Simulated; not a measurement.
# Pb2I2F2, r2SCAN: a self-consistent calculation at fixed positions

Program: an electronic-structure code (development build), plane waves with its own PAW datasets. The cell matches entry 2200401 of the Crystallography Open Database, at 1.005 times its volume per atom.

## Input

Lengths are in Å, energies in eV and positions fractional. Keys for the starting density, mixing and convergence are left out.

```yaml
crystal:
  lattice:
    - [4.243911, 0.0, 0.0]
    - [0.0, 4.243911, 0.0]
    - [0.0, 0.0, 8.813523]
  atoms:
    - { symbol: Pb, position: [0.25, 0.25, 0.16392] }
    - { symbol: Pb, position: [0.75, 0.75, 0.83608] }
    - { symbol: I, position: [0.25, 0.25, 0.66297] }
    - { symbol: I, position: [0.75, 0.75, 0.33703] }
    - { symbol: F, position: [0.75, 0.25, 0.0] }
    - { symbol: F, position: [0.25, 0.75, 0.0] }
kpoints:
  mp_grid: { grid: [4, 4, 2], shift: [0.0, 0.0, 0.5] }
magnetization:
  spin_polarized: false
scf:
  occupations: { method: fermi_dirac }
  lower_state_search: "off"
hamiltonian:
  pseudopotentials: { kind: paw }
  xc: r2scan
basis:
  ecutwfc: 500
```

## Result

- Free energy: -40521.4570 eV per cell, -6753.5762 eV per atom (its zero depends on the PAW datasets)
- Energy extrapolated to zero smearing: -40521.4570 eV per cell
- Valence electrons: 76
- k-points at the start of the run: 6
- Spin: not polarised

Electrons near each atom are the smooth valence density's integral over a sphere (radii in Å: Pb 1.40, I 1.40, F 0.96). The spheres may overlap, only waves up to 11 Å⁻¹ are summed, and the values aren't ionic charges.

| Atom | Electrons |
|---|---|
| Pb 1 | 11.74 |
| Pb 2 | 11.74 |
| I 3 | 15.11 |
| I 4 | 15.11 |
| F 5 | 6.70 |
| F 6 | 6.70 |

Long-wave Fourier components of the smooth valence density, as its integral over the cell times exp(-iG·r), in electrons:

| h k l | d, Å | Re | Im |
|---|---|---|---|
| 0 0 1 | 8.813 | 10.2 | 0.00 |
| 0 0 2 | 4.407 | -8.83 | 0.00 |
| 0 1 1 | 3.824 | 5.15 | 0.00 |
| 0 1 -1 | 3.824 | -5.15 | 0.00 |
| 1 0 1 | 3.824 | 5.15 | 0.00 |
| 1 0 -1 | 3.824 | -5.15 | 0.00 |
| 0 1 2 | 3.057 | -31.6 | 0.00 |
| 0 1 -2 | 3.057 | 31.6 | 0.00 |
| 1 0 2 | 3.057 | -31.6 | 0.00 |
| 1 0 -2 | 3.057 | 31.6 | 0.00 |
| 1 1 0 | 3.001 | -24.0 | 0.00 |
| 1 -1 0 | 3.001 | 24.0 | 0.00 |
| 0 0 3 | 2.938 | 16.0 | 0.00 |
| 1 1 1 | 2.841 | 13.5 | 0.00 |

This state isn't known to be the ground state.
